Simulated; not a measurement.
# Br2Os, HSE06: a self-consistent calculation at fixed positions

Program: an electronic-structure code (development build), plane waves with its own PAW datasets. The cell is a crystal's, with a point defect. It was generated, and needn't be a real material.

## Input

Lengths are in Å, energies in eV and positions fractional. Keys for the starting density, mixing and convergence are left out.

```yaml
crystal:
  lattice:
    - [3.780469, -0.017008, -0.000505]
    - [-1.904964, 3.225187, -0.002256]
    - [-0.000832, -0.004779, 6.193144]
  atoms:
    - { symbol: Br, position: [0.005037, 0.007233, 0.992719] }
    - { symbol: Br, position: [0.33129, 0.66203, 0.224317] }
    - { symbol: Os, position: [0.668971, 0.343061, 0.761556] }
kpoints:
  mp_grid: { grid: [3, 3, 2], shift: [0, 0, 0] }
magnetization:
  spin_polarized: false
scf:
  occupations: { method: cold, width: 0.19 }
hamiltonian:
  pseudopotentials: { kind: paw }
  xc: hse06
basis:
  ecutwfc: 420
```

## Result

The hybrid ran on the mesh above. Its free energy and density were then corrected to a 6×6×3 mesh, by adding the change that a PBE run showed between the two meshes.

- Free energy: -16949.5214 eV per cell, -5649.8405 eV per atom (its zero depends on the PAW datasets)
- Valence electrons: 30
- k-points at the start of the run: 10
- Spin: not polarised

Electrons near each atom are the smooth valence density's integral over a sphere (radii in Å: Br 1.40, Os 1.40). The spheres may overlap, only waves up to 11 Å⁻¹ are summed, and the values aren't ionic charges.

| Atom | Electrons |
|---|---|
| Br 1 | 6.25 |
| Br 2 | 6.20 |
| Os 3 | 14.44 |

Long-wave Fourier components of the smooth valence density, as its integral over the cell times exp(-iG·r), in electrons:

| h k l | d, Å | Re | Im |
|---|---|---|---|
| 0 0 1 | 6.193 | 7.53 | 8.34 |
| 1 -1 0 | 3.272 | -2.96 | -5.84 |
| 1 0 0 | 3.246 | -3.24 | 5.61 |
| 0 1 0 | 3.217 | -3.95 | -5.49 |
| 0 0 2 | 3.097 | -9.34 | 1.08 |
| 1 -1 1 | 2.894 | 12.0 | -2.78 |
| 1 -1 -1 | 2.893 | -8.10 | 2.32 |
| 1 0 -1 | 2.877 | 11.7 | 2.96 |
| 1 0 1 | 2.874 | -7.92 | -2.60 |
| 0 1 -1 | 2.856 | -7.54 | 2.89 |
| 0 1 1 | 2.853 | 11.1 | -3.56 |
| 1 -1 2 | 2.250 | 5.95 | 4.31 |
| 1 -1 -2 | 2.248 | 3.47 | 4.63 |
| 1 0 -2 | 2.242 | 6.05 | -4.19 |

This state isn't known to be the ground state.
